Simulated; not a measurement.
# Cl2Ba2H2, PBE with spin-orbit coupling: a self-consistent calculation at fixed positions

Program: an electronic-structure code (development build), plane waves with its own PAW datasets. The cell matches entry 1534955 of the Crystallography Open Database, at 1.026 times its volume per atom.

## Input

Lengths are in Å, energies in eV and positions fractional. Keys for the starting density, mixing and convergence are left out.

```yaml
crystal:
  lattice:
    - [4.43195712, 0.0, 0.0]
    - [0.0, 4.43195712, 0.0]
    - [0.0, 0.0, 7.30052472]
  atoms:
    - { symbol: Cl, position: [0.25, 0.25, 0.6526] }
    - { symbol: Cl, position: [0.75, 0.75, 0.3474] }
    - { symbol: Ba, position: [0.25, 0.25, 0.2091] }
    - { symbol: Ba, position: [0.75, 0.75, 0.7909] }
    - { symbol: H, position: [0.75, 0.25, 0.0] }
    - { symbol: H, position: [0.25, 0.75, 0.0] }
kpoints:
  mp_grid: { grid: [4, 4, 3], shift: [0.0, 0.0, 0.0] }
magnetization:
  noncollinear: true
  spin_orbit: true
scf:
  occupations: { method: fermi_dirac, width: 0.0496 }
hamiltonian:
  pseudopotentials: { kind: paw_fr }
  xc: pbe
basis:
  ecutwfc: 420
```

## Result

- Free energy: -14108.9751 eV per cell, -2351.4959 eV per atom (its zero depends on the PAW datasets)
- Energy extrapolated to zero smearing: -14108.9751 eV per cell
- Valence electrons: 36
- k-points at the start of the run: 12
- Spin: spinor wavefunctions, with every site's spin moment under 0.01 μB

Electrons near each atom are the smooth valence density's integral over a sphere (radii in Å: Cl 1.28, Ba 1.40, H 0.66). The spheres may overlap, only waves up to 11 Å⁻¹ are summed, and the values aren't ionic charges.

| Atom | Electrons |
|---|---|
| Cl 1 | 6.23 |
| Cl 2 | 6.23 |
| Ba 3 | 7.33 |
| Ba 4 | 7.33 |
| H 5 | 0.64 |
| H 6 | 0.64 |

Long-wave Fourier components of the smooth valence density, as its integral over the cell times exp(-iG·r), in electrons:

| h k l | d, Å | Re | Im |
|---|---|---|---|
| 0 0 1 | 7.301 | -1.07 | 0.00 |
| 0 1 1 | 3.788 | -1.83 | 0.00 |
| 0 1 -1 | 3.788 | 1.83 | 0.00 |
| 1 0 1 | 3.788 | -1.83 | 0.00 |
| 1 0 -1 | 3.788 | 1.83 | 0.00 |
| 0 0 2 | 3.650 | -9.22 | 0.00 |
| 1 1 0 | 3.134 | -13.3 | 0.00 |
| 1 -1 0 | 3.134 | 13.3 | 0.00 |
| 1 1 1 | 2.880 | 3.87 | 0.00 |
| 1 1 -1 | 2.880 | 3.87 | 0.00 |
| 1 -1 1 | 2.880 | -3.87 | 0.00 |
| 1 -1 -1 | 2.880 | -3.87 | 0.00 |
| 0 1 2 | 2.818 | -9.03 | 0.00 |
| 0 1 -2 | 2.818 | 9.03 | 0.00 |

This state isn't known to be the ground state.
